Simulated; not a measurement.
# In8Pt2Yb2, PBE: a self-consistent calculation at fixed positions

Program: an electronic-structure code (development build), plane waves with its own PAW datasets. The cell is strained, with displaced atoms. It was generated, and needn't be a real material.

## Input

Lengths are in Å, energies in eV and positions fractional. Keys for the starting density, mixing and convergence are left out.

```yaml
crystal:
  lattice:
    - [4.426828, 0.018118, 0.005696]
    - [2.179685, -8.264768, -0.026509]
    - [-0.009631, -0.026664, -7.505675]
  atoms:
    - { symbol: In, position: [0.510463, 0.983844, 0.020508] }
    - { symbol: In, position: [0.474664, 0.002639, 0.51339] }
    - { symbol: Pt, position: [0.755806, 0.44204, 0.749086] }
    - { symbol: Pt, position: [0.255057, 0.531308, 0.282037] }
    - { symbol: In, position: [0.267168, 0.403398, 0.916038] }
    - { symbol: In, position: [0.603638, 0.658758, 0.427047] }
    - { symbol: In, position: [0.769757, 0.576613, 0.014844] }
    - { symbol: In, position: [0.356, 0.374489, 0.5714] }
    - { symbol: Yb, position: [0.14811, 0.750356, 0.79744] }
    - { symbol: Yb, position: [0.883308, 0.255153, 0.271058] }
    - { symbol: In, position: [0.962724, 0.154911, 0.740305] }
    - { symbol: In, position: [0.097821, 0.844449, 0.22178] }
kpoints:
  mp_grid: { grid: [4, 2, 3], shift: [0.5, 0.5, 0.5] }
magnetization:
  spin_polarized: false
scf:
  occupations: { method: fermi_dirac }
  lower_state_search: "off"
hamiltonian:
  pseudopotentials: { kind: paw }
  xc: pbe
basis:
  ecutwfc: 420
```

## Result

- Free energy: -97418.4269 eV per cell, -8118.2022 eV per atom (its zero depends on the PAW datasets)
- Energy extrapolated to zero smearing: -97418.3059 eV per cell
- Valence electrons: 188
- k-points at the start of the run: 12
- Spin: not polarised

Electrons near each atom are the smooth valence density's integral over a sphere (radii in Å: In 1.40, Pt 1.40, Yb 1.40). The spheres may overlap, only waves up to 11 Å⁻¹ are summed, and the values aren't ionic charges.

| Atom | Electrons |
|---|---|
| In 1 | 11.44 |
| In 2 | 11.45 |
| Pt 3 | 17.62 |
| Pt 4 | 17.24 |
| In 5 | 11.93 |
| In 6 | 11.70 |
| In 7 | 11.95 |
| In 8 | 11.91 |
| Yb 9 | 22.05 |
| Yb 10 | 21.97 |
| In 11 | 11.67 |
| In 12 | 11.58 |

Long-wave Fourier components of the smooth valence density, as its integral over the cell times exp(-iG·r), in electrons:

| h k l | d, Å | Re | Im |
|---|---|---|---|
| 0 1 0 | 8.274 | -30.8 | -1.35 |
| 0 0 1 | 7.505 | 2.21 | 3.89 |
| 0 1 1 | 5.579 | -4.82 | 6.73 |
| 0 1 -1 | 5.539 | 2.33 | 13.7 |
| 1 0 0 | 4.285 | 10.6 | -8.61 |
| 1 1 0 | 4.268 | 20.5 | -7.16 |
| 0 2 0 | 4.137 | 1.27 | 8.75 |
| 0 0 2 | 3.753 | -33.4 | 18.5 |
| 1 0 -1 | 3.728 | 9.43 | 0.23 |
| 1 0 1 | 3.714 | 18.2 | 0.02 |
| 1 1 -1 | 3.711 | -0.97 | 3.36 |
| 1 1 1 | 3.709 | -6.86 | 4.56 |
| 0 2 1 | 3.634 | -2.85 | 4.86 |
| 0 2 -1 | 3.612 | 12.7 | 3.04 |

This state isn't known to be the ground state.
